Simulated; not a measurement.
# Ca10Hg6, BLYP: a self-consistent calculation at fixed positions

Program: an electronic-structure code (development build), plane waves with its own PAW datasets. The cell is a slab in vacuum. It was generated, and needn't be a real material.

## Input

Lengths are in Å, energies in eV and positions fractional. Keys for the starting density, mixing and convergence are left out.

```yaml
crystal:
  lattice:
    - [8.215326, 0.0, 0.0]
    - [4.178172, -8.487517, 0.0]
    - [0.0, 0.0, 23.72227042]
  atoms:
    - { symbol: Ca, position: [0.774735, 0.76587, 0.37906146] }
    - { symbol: Ca, position: [0.263611, 0.825257, 0.42980818] }
    - { symbol: Ca, position: [0.309524, 0.083347, 0.57573734] }
    - { symbol: Ca, position: [0.864145, 0.989396, 0.52889745] }
    - { symbol: Ca, position: [0.61719, 0.44478, 0.43892148] }
    - { symbol: Ca, position: [0.077636, 0.527019, 0.48896646] }
    - { symbol: Ca, position: [0.812653, 0.771108, 0.64168691] }
    - { symbol: Ca, position: [0.325668, 0.698592, 0.58583754] }
    - { symbol: Ca, position: [0.823859, 0.391522, 0.57630963] }
    - { symbol: Ca, position: [0.430958, 0.133744, 0.43617238] }
    - { symbol: Hg, position: [0.245104, 0.500041, 0.35831309] }
    - { symbol: Hg, position: [0.619266, 0.771381, 0.50968395] }
    - { symbol: Hg, position: [0.850891, 0.050621, 0.39239107] }
    - { symbol: Hg, position: [0.15616, 0.456885, 0.61816053] }
    - { symbol: Hg, position: [0.031891, 0.202481, 0.47003287] }
    - { symbol: Hg, position: [0.496625, 0.31037, 0.54618316] }
kpoints:
  mp_grid: { grid: [3, 2, 1], shift: [0.5, 0.5, 0.0] }
magnetization:
  spin_polarized: false
scf:
  occupations: { method: fermi_dirac, width: 0.1126 }
  lower_state_search: "off"
hamiltonian:
  pseudopotentials: { kind: paw }
  xc: blyp
efield:
  axis: 3
  dipole_correction: true
basis:
  ecutwfc: 420
```

## Result

- Free energy: -101275.3534 eV per cell, -6329.7096 eV per atom (its zero depends on the PAW datasets)
- Energy extrapolated to zero smearing: -101274.9966 eV per cell
- Valence electrons: 220
- k-points at the start of the run: 3
- Spin: not polarised

Electrons near each atom are the smooth valence density's integral over a sphere (radii in Å: Ca 1.40, Hg 1.40). The spheres may overlap, only waves up to 11 Å⁻¹ are summed, and the values aren't ionic charges.

| Atom | Electrons |
|---|---|
| Ca 1 | 8.35 |
| Ca 2 | 8.37 |
| Ca 3 | 8.37 |
| Ca 4 | 8.38 |
| Ca 5 | 8.37 |
| Ca 6 | 8.38 |
| Ca 7 | 8.33 |
| Ca 8 | 8.35 |
| Ca 9 | 8.40 |
| Ca 10 | 8.39 |
| Hg 11 | 18.51 |
| Hg 12 | 18.60 |
| Hg 13 | 18.58 |
| Hg 14 | 18.61 |
| Hg 15 | 18.65 |
| Hg 16 | 18.64 |

Long-wave Fourier components of the smooth valence density, as its integral over the cell times exp(-iG·r), in electrons:

| h k l | d, Å | Re | Im |
|---|---|---|---|
| 0 0 1 | 23.722 | -187 | -6.91 |
| 0 0 2 | 11.861 | 107 | 7.67 |
| 0 1 0 | 8.488 | -16.2 | -11.2 |
| 0 1 1 | 7.991 | 8.25 | 2.09 |
| 0 1 -1 | 7.991 | 9.41 | 24.4 |
| 0 0 3 | 7.907 | -23.8 | -1.11 |
| 1 1 0 | 7.419 | -11.9 | 27.4 |
| 1 0 0 | 7.371 | 7.64 | -5.93 |
| 1 1 1 | 7.081 | 15.5 | -31.5 |
| 1 1 -1 | 7.081 | 0.28 | 2.73 |
| 1 0 1 | 7.039 | 0.64 | -1.73 |
| 1 0 -1 | 7.039 | -6.07 | 5.28 |
| 0 1 2 | 6.902 | 6.95 | 4.22 |
| 0 1 -2 | 6.902 | 7.32 | -37.3 |

This state isn't known to be the ground state.
